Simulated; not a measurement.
# Ag4Ge4Ca2, PBEsol with spin-orbit coupling: a self-consistent calculation at fixed positions

Program: an electronic-structure code (development build), plane waves with its own PAW datasets. The cell is strained, with displaced atoms. It was generated, and needn't be a real material.

## Input

Lengths are in Å, energies in eV and positions fractional. Keys for the starting density, mixing and convergence are left out.

```yaml
crystal:
  lattice:
    - [-0.11159, 8.540857, 0.258006]
    - [4.071684, -0.055795, 0.292899]
    - [1.63827, 1.944499, -5.204867]
  atoms:
    - { symbol: Ag, position: [0.389827, 0.211334, 0.466035] }
    - { symbol: Ag, position: [0.86489, 0.303327, 0.484939] }
    - { symbol: Ag, position: [0.133023, 0.765697, 0.507722] }
    - { symbol: Ag, position: [0.632569, 0.731439, 0.5057] }
    - { symbol: Ge, position: [0.169184, 0.403513, 0.253356] }
    - { symbol: Ge, position: [0.674527, 0.372967, 0.265836] }
    - { symbol: Ge, position: [0.301868, 0.700307, 0.81715] }
    - { symbol: Ge, position: [0.780931, 0.556512, 0.818674] }
    - { symbol: Ca, position: [0.015102, 0.056596, 0.96605] }
    - { symbol: Ca, position: [0.479488, 0.985105, 0.99624] }
kpoints:
  mp_grid: { grid: [3, 5, 4], shift: [0.0, 0.0, 0.0] }
magnetization:
  noncollinear: true
  spin_orbit: true
scf:
  occupations: { method: fermi_dirac }
hamiltonian:
  pseudopotentials: { kind: paw_fr }
  xc: pbesol
basis:
  ecutwfc: 420
```

## Result

- Free energy: -50700.1345 eV per cell, -5070.0134 eV per atom (its zero depends on the PAW datasets)
- Energy extrapolated to zero smearing: -50700.0911 eV per cell
- Valence electrons: 152
- k-points at the start of the run: 31
- Spin: spinor wavefunctions, with every site's spin moment under 0.01 μB

Electrons near each atom are the smooth valence density's integral over a sphere (radii in Å: Ag 1.40, Ge 1.40, Ca 1.40). The spheres may overlap, only waves up to 11 Å⁻¹ are summed, and the values aren't ionic charges.

| Atom | Electrons |
|---|---|
| Ag 1 | 18.37 |
| Ag 2 | 18.43 |
| Ag 3 | 18.37 |
| Ag 4 | 18.47 |
| Ge 5 | 13.33 |
| Ge 6 | 13.64 |
| Ge 7 | 13.18 |
| Ge 8 | 13.18 |
| Ca 9 | 8.49 |
| Ca 10 | 8.63 |

Long-wave Fourier components of the smooth valence density, as its integral over the cell times exp(-iG·r), in electrons:

| h k l | d, Å | Re | Im |
|---|---|---|---|
| 1 0 0 | 8.101 | -3.24 | 0.59 |
| 0 0 1 | 5.367 | -41.1 | -3.90 |
| 1 0 1 | 5.318 | 0.34 | -2.87 |
| 2 0 0 | 4.051 | -20.2 | -7.32 |
| 0 1 0 | 3.970 | -19.0 | -0.47 |
| 1 0 -1 | 3.936 | 1.93 | -5.13 |
| 2 0 1 | 3.879 | -14.2 | 2.62 |
| 1 -1 0 | 3.709 | -14.6 | -12.0 |
| 0 1 1 | 3.618 | -21.9 | 8.86 |
| 1 1 1 | 3.470 | 13.7 | 5.51 |
| 1 1 0 | 3.437 | 2.84 | -17.6 |
| 1 -1 -1 | 3.158 | 0.11 | 11.7 |
| 2 -1 0 | 2.982 | -0.59 | 14.6 |
| 1 -1 1 | 2.955 | 3.68 | 5.93 |

This state isn't known to be the ground state.
